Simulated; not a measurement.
# NBa2H, a composed functional: a self-consistent calculation at fixed positions

Program: an electronic-structure code (development build), plane waves with its own PAW datasets. The cell is a slab in vacuum. It was generated, and needn't be a real material.

## Input

Lengths are in Å, energies in eV and positions fractional. Keys for the starting density, mixing and convergence are left out.

```yaml
crystal:
  lattice:
    - [15.564896, 0.0, 0.0]
    - [0.492974, 4.026618, 0.0]
    - [0.0, 0.0, 10.418666]
  atoms:
    - { symbol: "N", position: [0.434368, 0.966749, 0.023586] }
    - { symbol: Ba, position: [0.859096, 0.246629, 0.136451] }
    - { symbol: Ba, position: [0.555312, 0.398973, 0.071622] }
    - { symbol: H, position: [0.696041, 0.831987, 0.104206] }
kpoints:
  mp_grid: { grid: [2, 5, 1], shift: [0.0, 0.0, 0.0] }
magnetization:
  spin_polarized: false
scf:
  occupations: { method: fermi_dirac }
  lower_state_search: "off"
hamiltonian:
  pseudopotentials: { kind: paw }
  xc: { exchange: r2scan, correlation: pbesol }
basis:
  ecutwfc: 500
```

## Result

- Free energy: -12346.1457 eV per cell, -3086.5364 eV per atom (its zero depends on the PAW datasets)
- Energy extrapolated to zero smearing: -12345.9885 eV per cell
- Valence electrons: 26
- k-points at the start of the run: 6
- Spin: not polarised

Electrons near each atom are the smooth valence density's integral over a sphere (radii in Å: N 1.02, Ba 1.40, H 0.66). The spheres may overlap, only waves up to 11 Å⁻¹ are summed, and the values aren't ionic charges.

| Atom | Electrons |
|---|---|
| N 1 | 4.34 |
| Ba 2 | 7.30 |
| Ba 3 | 7.34 |
| H 4 | 0.58 |

Long-wave Fourier components of the smooth valence density, as its integral over the cell times exp(-iG·r), in electrons:

| h k l | d, Å | Re | Im |
|---|---|---|---|
| 1 0 0 | 15.450 | -7.95 | 9.19 |
| 0 0 1 | 10.419 | 19.7 | -11.9 |
| 1 0 1 | 8.638 | -2.06 | 5.85 |
| 1 0 -1 | 8.638 | -15.1 | 5.30 |
| 2 0 0 | 7.725 | 7.00 | 5.98 |
| 2 0 1 | 6.205 | 10.2 | 2.33 |
| 2 0 -1 | 6.205 | 3.14 | 4.73 |
| 0 0 2 | 5.209 | 7.98 | -14.3 |
| 3 0 0 | 5.150 | -9.58 | 3.64 |
| 1 0 2 | 4.936 | -1.33 | 1.53 |
| 1 0 -2 | 4.936 | -15.6 | -3.19 |
| 3 0 1 | 4.617 | -3.47 | 6.77 |
| 3 0 -1 | 4.617 | -10.4 | -3.08 |
| 2 0 2 | 4.319 | 8.40 | -2.57 |

This state isn't known to be the ground state.
